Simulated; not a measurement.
# SLu, LDA: a self-consistent calculation at fixed positions

Program: an electronic-structure code (development build), plane waves with its own PAW datasets. The cell matches entry 1537812 of the Crystallography Open Database, at 1.041 times its volume per atom.

## Input

Lengths are in Å, energies in eV and positions fractional. Keys for the starting density, mixing and convergence are left out.

```yaml
crystal:
  lattice:
    - [0.0, 2.695818, 2.695818]
    - [2.695818, 0.0, 2.695818]
    - [2.695818, 2.695818, 0.0]
  atoms:
    - { symbol: S, position: [0.5, 0.5, 0.5] }
    - { symbol: Lu, position: [0.0, 0.0, 0.0] }
kpoints:
  mp_grid: { grid: [6, 6, 6], shift: [0.0, 0.0, 0.0] }
magnetization:
  spin_polarized: false
scf:
  occupations: { method: fermi_dirac }
  lower_state_search: "off"
hamiltonian:
  pseudopotentials: { kind: paw }
  xc: lda
basis:
  ecutwfc: 420
```

## Result

- Free energy: -15366.5364 eV per cell, -7683.2682 eV per atom (its zero depends on the PAW datasets)
- Energy extrapolated to zero smearing: -15366.5282 eV per cell
- Valence electrons: 31
- k-points at the start of the run: 16
- Spin: not polarised

Electrons near each atom are the smooth valence density's integral over a sphere (radii in Å: S 1.32, Lu 1.40). The spheres may overlap, only waves up to 11 Å⁻¹ are summed, and the values aren't ionic charges.

| Atom | Electrons |
|---|---|
| S 1 | 5.53 |
| Lu 2 | 23.04 |

Long-wave Fourier components of the smooth valence density, as its integral over the cell times exp(-iG·r), in electrons:

| h k l | d, Å | Re | Im |
|---|---|---|---|
| 0 0 1 | 3.113 | 14.8 | 0.00 |
| 0 1 0 | 3.113 | 14.8 | 0.00 |
| 1 0 0 | 3.113 | 14.8 | 0.00 |
| 1 1 1 | 3.113 | 14.8 | 0.00 |
| 0 1 1 | 2.696 | 18.2 | 0.00 |
| 1 0 1 | 2.696 | 18.2 | 0.00 |
| 1 1 0 | 2.696 | 18.2 | 0.00 |
| 0 1 -1 | 1.906 | 12.5 | 0.00 |
| 1 0 -1 | 1.906 | 12.5 | 0.00 |
| 1 1 2 | 1.906 | 12.5 | 0.00 |
| 1 2 1 | 1.906 | 12.5 | 0.00 |
| 1 -1 0 | 1.906 | 12.5 | 0.00 |
| 2 1 1 | 1.906 | 12.5 | 0.00 |
| 0 1 2 | 1.626 | 9.59 | 0.00 |

This state isn't known to be the ground state.
